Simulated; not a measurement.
# H2Sb4Na2, PBE: a self-consistent calculation at fixed positions

Program: an electronic-structure code (development build), plane waves with its own PAW datasets. The cell is a known structure type with other elements put in, then strained and with its atoms displaced. It was generated, and needn't be a real material.

## Input

Lengths are in Å, energies in eV and positions fractional. Keys for the starting density, mixing and convergence are left out.

```yaml
crystal:
  lattice:
    - [6.271647, -0.006893, -0.066027]
    - [-0.005976, 5.452393, -0.023584]
    - [-0.041047, -0.016912, 3.818147]
  atoms:
    - { symbol: H, position: [0.518717, 0.218536, 0.010472] }
    - { symbol: H, position: [0.019801, 0.782034, 0.497266] }
    - { symbol: Sb, position: [0.636668, 0.021517, 0.996993] }
    - { symbol: Sb, position: [0.133688, 0.981828, 0.497867] }
    - { symbol: Sb, position: [0.357474, 0.477561, 0.006132] }
    - { symbol: Sb, position: [0.858243, 0.528751, 0.498893] }
    - { symbol: Na, position: [0.000365, 0.265275, 0.009566] }
    - { symbol: Na, position: [0.501838, 0.740203, 0.502957] }
kpoints:
  mp_grid: { grid: [3, 4, 5], shift: [0.5, 0.0, 0.0] }
magnetization:
  spin_polarized: false
scf:
  occupations: { method: fermi_dirac }
  lower_state_search: "off"
hamiltonian:
  pseudopotentials: { kind: paw }
  xc: pbe
basis:
  ecutwfc: 420
```

## Result

- Free energy: -28927.8437 eV per cell, -3615.9805 eV per atom (its zero depends on the PAW datasets)
- Energy extrapolated to zero smearing: -28927.7870 eV per cell
- Valence electrons: 80
- k-points at the start of the run: 31
- Spin: not polarised

Electrons near each atom are the smooth valence density's integral over a sphere (radii in Å: H 0.66, Sb 1.40, Na 1.40). The spheres may overlap, only waves up to 11 Å⁻¹ are summed, and the values aren't ionic charges.

| Atom | Electrons |
|---|---|
| H 1 | 1.05 |
| H 2 | 1.07 |
| Sb 3 | 13.64 |
| Sb 4 | 13.64 |
| Sb 5 | 13.26 |
| Sb 6 | 13.27 |
| Na 7 | 9.14 |
| Na 8 | 9.14 |

Long-wave Fourier components of the smooth valence density, as its integral over the cell times exp(-iG·r), in electrons:

| h k l | d, Å | Re | Im |
|---|---|---|---|
| 1 0 0 | 6.271 | 0.23 | 0.19 |
| 0 1 0 | 5.452 | -0.76 | 0.25 |
| 1 -1 0 | 4.119 | 0.55 | 9.60 |
| 1 1 0 | 4.110 | -0.70 | -9.20 |
| 0 0 1 | 3.817 | -0.02 | -0.79 |
| 1 0 -1 | 3.292 | -11.7 | 0.12 |
| 1 0 1 | 3.230 | -12.4 | -0.92 |
| 0 1 -1 | 3.140 | 0.26 | -20.5 |
| 2 0 0 | 3.135 | 8.50 | -0.84 |
| 0 1 1 | 3.114 | -0.87 | -19.4 |
| 1 1 -1 | 2.826 | -1.27 | 25.6 |
| 1 -1 -1 | 2.810 | -2.54 | 25.7 |
| 1 -1 1 | 2.790 | -2.16 | 24.9 |
| 1 1 1 | 2.769 | -1.62 | 24.7 |

This state isn't known to be the ground state.
